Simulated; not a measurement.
# Os4Th2, r2SCAN0: a self-consistent calculation at fixed positions

Program: an electronic-structure code (development build), plane waves with its own PAW datasets. The cell is strained, with displaced atoms. It was generated, and needn't be a real material.

## Input

Lengths are in Å, energies in eV and positions fractional. Keys for the starting density, mixing and convergence are left out.

```yaml
crystal:
  lattice:
    - [-0.032702, 3.846689, 3.822123]
    - [3.819699, -0.015453, 3.804875]
    - [3.802946, 3.812688, 0.0013]
  atoms:
    - { symbol: Os, position: [0.563729, 0.622569, 0.675937] }
    - { symbol: Os, position: [0.095248, 0.680183, 0.637458] }
    - { symbol: Os, position: [0.674303, 0.612566, 0.038701] }
    - { symbol: Os, position: [0.599166, 0.187124, 0.623077] }
    - { symbol: Th, position: [0.98259, 0.036845, 0.954016] }
    - { symbol: Th, position: [0.256377, 0.248803, 0.2092] }
kpoints:
  mp_grid: { grid: [2, 2, 3], shift: [0, 0, 0] }
magnetization:
  spin_polarized: false
scf:
  occupations: { method: fermi_dirac }
hamiltonian:
  pseudopotentials: { kind: paw }
  xc: r2scan0
basis:
  ecutwfc: 500
```

## Result

The hybrid ran on the mesh above. Its free energy and density were then corrected to a 4×4×4 mesh, by adding the change that an r2SCAN run showed between the two meshes.

- Free energy: -72055.2653 eV per cell, -12009.2109 eV per atom (its zero depends on the PAW datasets)
- Valence electrons: 88
- k-points at the start of the run: 8
- Spin: not polarised

Electrons near each atom are the smooth valence density's integral over a sphere (radii in Å: Os 1.40, Th 1.40). The spheres may overlap, only waves up to 11 Å⁻¹ are summed, and the values aren't ionic charges.

| Atom | Electrons |
|---|---|
| Os 1 | 15.51 |
| Os 2 | 15.40 |
| Os 3 | 15.50 |
| Os 4 | 15.20 |
| Th 5 | 8.78 |
| Th 6 | 8.76 |

Long-wave Fourier components of the smooth valence density, as its integral over the cell times exp(-iG·r), in electrons:

| h k l | d, Å | Re | Im |
|---|---|---|---|
| 1 0 0 | 4.450 | -10.2 | 9.71 |
| 0 1 0 | 4.423 | -11.7 | 7.70 |
| 1 1 1 | 4.400 | -13.2 | -6.64 |
| 0 0 1 | 4.398 | -1.99 | 21.2 |
| 1 0 1 | 3.837 | -1.43 | 0.81 |
| 0 1 1 | 3.827 | -10.2 | -2.56 |
| 1 1 0 | 3.813 | 6.14 | 0.31 |
| 1 -1 0 | 2.728 | 6.97 | -7.88 |
| 2 1 1 | 2.711 | 6.46 | -2.37 |
| 1 0 -1 | 2.707 | 6.65 | 9.04 |
| 0 1 -1 | 2.698 | 6.06 | 5.15 |
| 1 2 1 | 2.696 | 5.22 | 3.01 |
| 1 1 2 | 2.692 | 7.44 | -5.67 |
| 2 0 1 | 2.324 | 4.43 | 16.4 |

This state isn't known to be the ground state.
